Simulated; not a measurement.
# C4Pr2Si4, PBE: a self-consistent calculation at fixed positions

Program: an electronic-structure code (development build), plane waves with its own PAW datasets. The cell is disordered. It was generated, and needn't be a real material.

## Input

Lengths are in Å, energies in eV and positions fractional. Keys for the starting density, mixing and convergence are left out.

```yaml
crystal:
  lattice:
    - [5.781621, 0.01389, -0.331348]
    - [-0.916222, 5.204365, 0.476762]
    - [0.471708, 0.0236, 5.045951]
  atoms:
    - { symbol: C, position: [0.798878, 0.050794, 0.79901] }
    - { symbol: C, position: [0.013067, 0.684942, 0.93206] }
    - { symbol: C, position: [0.875164, 0.337427, 0.994646] }
    - { symbol: C, position: [0.797578, 0.105604, 0.287915] }
    - { symbol: Pr, position: [0.154033, 0.878873, 0.430468] }
    - { symbol: Pr, position: [0.315401, 0.378139, 0.813052] }
    - { symbol: Si, position: [0.651417, 0.786649, 0.540188] }
    - { symbol: Si, position: [0.830096, 0.413248, 0.594696] }
    - { symbol: Si, position: [0.432551, 0.890266, 0.949786] }
    - { symbol: Si, position: [0.641834, 0.502611, 0.217306] }
kpoints:
  mp_grid: { grid: [3, 4, 4], shift: [0.5, 0.5, 0.5] }
magnetization:
  spin_polarized: false
scf:
  occupations: { method: fermi_dirac }
  lower_state_search: "off"
hamiltonian:
  pseudopotentials: { kind: paw }
  xc: pbe
basis:
  ecutwfc: 420
```

## Result

- Free energy: -17404.2145 eV per cell, -1740.4215 eV per atom (its zero depends on the PAW datasets)
- Energy extrapolated to zero smearing: -17403.8689 eV per cell
- Valence electrons: 58
- k-points at the start of the run: 24
- Spin: not polarised

Electrons near each atom are the smooth valence density's integral over a sphere (radii in Å: C 1.06, Pr 1.40, Si 1.40). The spheres may overlap, only waves up to 11 Å⁻¹ are summed, and the values aren't ionic charges.

| Atom | Electrons |
|---|---|
| C 1 | 3.56 |
| C 2 | 3.38 |
| C 3 | 3.71 |
| C 4 | 3.48 |
| Pr 5 | 10.53 |
| Pr 6 | 10.61 |
| Si 7 | 3.86 |
| Si 8 | 3.85 |
| Si 9 | 3.41 |
| Si 10 | 3.57 |

Long-wave Fourier components of the smooth valence density, as its integral over the cell times exp(-iG·r), in electrons:

| h k l | d, Å | Re | Im |
|---|---|---|---|
| 1 0 0 | 5.694 | 4.91 | -2.91 |
| 0 1 0 | 5.205 | 0.48 | 0.19 |
| 0 0 1 | 5.046 | 0.00 | 6.46 |
| 1 -1 0 | 4.237 | -0.26 | -1.61 |
| 1 0 1 | 3.875 | 2.26 | -1.00 |
| 0 1 1 | 3.789 | -2.47 | -12.3 |
| 1 0 -1 | 3.685 | -5.87 | 3.99 |
| 1 1 0 | 3.540 | 6.86 | 3.97 |
| 0 1 -1 | 3.477 | -11.0 | -0.31 |
| 1 -1 -1 | 3.297 | 4.04 | 0.67 |
| 1 -1 1 | 3.195 | -5.87 | 9.16 |
| 1 1 1 | 3.028 | -11.9 | -2.58 |
| 2 0 0 | 2.847 | -6.77 | 2.98 |
| 1 1 -1 | 2.783 | 0.96 | 8.07 |

This state isn't known to be the ground state.
